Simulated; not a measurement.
# Y8Sb5, PBE: a self-consistent calculation at fixed positions

Program: an electronic-structure code (development build), plane waves with its own PAW datasets. The cell is a crystal's, with a point defect. It was generated, and needn't be a real material.

## Input

Lengths are in Å, energies in eV and positions fractional. Keys for the starting density, mixing and convergence are left out.

```yaml
crystal:
  lattice:
    - [-4.560023, 4.581829, 4.67085]
    - [4.433368, -4.435629, 4.397996]
    - [4.52151, 4.397116, -4.52465]
  atoms:
    - { symbol: "Y", position: [0.18305, 0.184033, 0.172834] }
    - { symbol: "Y", position: [0.819094, 0.544365, 0.001158] }
    - { symbol: "Y", position: [0.52264, 0.041089, 0.341734] }
    - { symbol: "Y", position: [0.970023, 0.80184, 0.495231] }
    - { symbol: "Y", position: [0.371187, 0.435373, 0.998619] }
    - { symbol: "Y", position: [0.682616, 0.668838, 0.690672] }
    - { symbol: "Y", position: [0.016635, 0.337529, 0.473737] }
    - { symbol: "Y", position: [0.534566, 0.02888, 0.903062] }
    - { symbol: Sb, position: [0.23658, 0.571133, 0.317345] }
    - { symbol: Sb, position: [0.337736, 0.205397, 0.587599] }
    - { symbol: Sb, position: [0.179927, 0.786445, 0.951941] }
    - { symbol: Sb, position: [0.623422, 0.390743, 0.291913] }
    - { symbol: Sb, position: [0.820949, 0.060809, 0.662731] }
kpoints:
  mp_grid: { grid: [3, 3, 3], shift: [0.5, 0.0, 0.0] }
magnetization:
  spin_polarized: false
scf:
  occupations: { method: fermi_dirac }
  lower_state_search: "off"
hamiltonian:
  pseudopotentials: { kind: paw }
  xc: pbe
basis:
  ecutwfc: 420
```

## Result

- Free energy: -63216.4099 eV per cell, -4862.8008 eV per atom (its zero depends on the PAW datasets)
- Energy extrapolated to zero smearing: -63216.2100 eV per cell
- Valence electrons: 163
- k-points at the start of the run: 14
- Spin: not polarised

Electrons near each atom are the smooth valence density's integral over a sphere (radii in Å: Y 1.40, Sb 1.40). The spheres may overlap, only waves up to 11 Å⁻¹ are summed, and the values aren't ionic charges.

| Atom | Electrons |
|---|---|
| Y 1 | 9.19 |
| Y 2 | 8.95 |
| Y 3 | 9.20 |
| Y 4 | 9.00 |
| Y 5 | 9.05 |
| Y 6 | 9.01 |
| Y 7 | 8.92 |
| Y 8 | 8.86 |
| Sb 9 | 13.34 |
| Sb 10 | 13.33 |
| Sb 11 | 13.32 |
| Sb 12 | 13.58 |
| Sb 13 | 13.35 |

Long-wave Fourier components of the smooth valence density, as its integral over the cell times exp(-iG·r), in electrons:

| h k l | d, Å | Re | Im |
|---|---|---|---|
| 1 0 0 | 6.482 | -6.32 | -9.52 |
| 1 0 -1 | 6.460 | 9.63 | -15.0 |
| 1 -1 0 | 6.363 | 1.77 | -13.0 |
| 0 0 1 | 6.313 | -10.7 | -6.49 |
| 0 1 0 | 6.282 | -5.10 | -11.9 |
| 0 1 -1 | 6.277 | 4.03 | -8.29 |
| 1 1 -1 | 4.531 | 9.32 | -1.41 |
| 1 -1 1 | 4.488 | -14.2 | -1.41 |
| 1 -1 -1 | 4.476 | -5.00 | -19.3 |
| 2 0 -1 | 3.768 | 10.6 | -3.77 |
| 2 -1 0 | 3.736 | 4.76 | 12.1 |
| 2 -1 -1 | 3.728 | 4.48 | 18.0 |
| 1 1 0 | 3.687 | -3.41 | 18.4 |
| 1 0 1 | 3.681 | -19.6 | -3.26 |

This state isn't known to be the ground state.
